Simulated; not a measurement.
# KScSb2, r2SCAN: a self-consistent calculation at fixed positions

Program: an electronic-structure code (development build), plane waves with its own PAW datasets. The cell is a known structure type with other elements put in, then strained and with its atoms displaced. It was generated, and needn't be a real material.

## Input

Lengths are in Å, energies in eV and positions fractional. Keys for the starting density, mixing and convergence are left out.

```yaml
crystal:
  lattice:
    - [3.905222, -0.000116, -0.000952]
    - [-1.952711, 3.403614, 0.007224]
    - [-0.001742, -2.25423, 7.431696]
  atoms:
    - { symbol: K, position: [0.009537, 0.00094, 0.994223] }
    - { symbol: Sc, position: [0.482193, 0.996679, 0.495194] }
    - { symbol: Sb, position: [0.25304, 0.492509, 0.70245] }
    - { symbol: Sb, position: [0.767721, 0.555588, 0.301753] }
kpoints:
  mp_grid: { grid: [5, 6, 3], shift: [0.5, 0.5, 0.0] }
magnetization:
  spin_polarized: false
scf:
  occupations: { method: fermi_dirac, width: 0.1447 }
  lower_state_search: "off"
hamiltonian:
  pseudopotentials: { kind: paw }
  xc: r2scan
basis:
  ecutwfc: 500
```

## Result

- Free energy: -16682.1671 eV per cell, -4170.5418 eV per atom (its zero depends on the PAW datasets)
- Energy extrapolated to zero smearing: -16682.0776 eV per cell
- Valence electrons: 50
- k-points at the start of the run: 45
- Spin: not polarised

Electrons near each atom are the smooth valence density's integral over a sphere (radii in Å: K 1.40, Sc 1.40, Sb 1.40). The spheres may overlap, only waves up to 11 Å⁻¹ are summed, and the values aren't ionic charges.

| Atom | Electrons |
|---|---|
| K 1 | 7.98 |
| Sc 2 | 9.92 |
| Sb 3 | 13.34 |
| Sb 4 | 13.37 |

Long-wave Fourier components of the smooth valence density, as its integral over the cell times exp(-iG·r), in electrons:

| h k l | d, Å | Re | Im |
|---|---|---|---|
| 0 0 1 | 7.436 | -10.3 | 0.10 |
| 0 0 2 | 3.718 | -3.68 | 1.34 |
| 0 1 -1 | 3.363 | 0.80 | -0.49 |
| 1 -1 0 | 3.350 | 1.58 | -0.68 |
| 1 0 0 | 3.350 | -0.47 | -1.19 |
| 0 1 0 | 3.259 | -6.27 | 2.93 |
| 1 0 -1 | 3.240 | -6.19 | 0.99 |
| 1 -1 1 | 3.239 | -6.56 | -0.63 |
| 0 1 -2 | 2.900 | 26.6 | -2.57 |
| 1 -1 -1 | 2.898 | 26.4 | 1.48 |
| 1 0 1 | 2.897 | 27.1 | -0.52 |
| 0 1 1 | 2.711 | 6.64 | -1.48 |
| 1 0 -2 | 2.696 | 7.61 | -1.25 |
| 1 -1 2 | 2.695 | 6.21 | -0.35 |

This state isn't known to be the ground state.
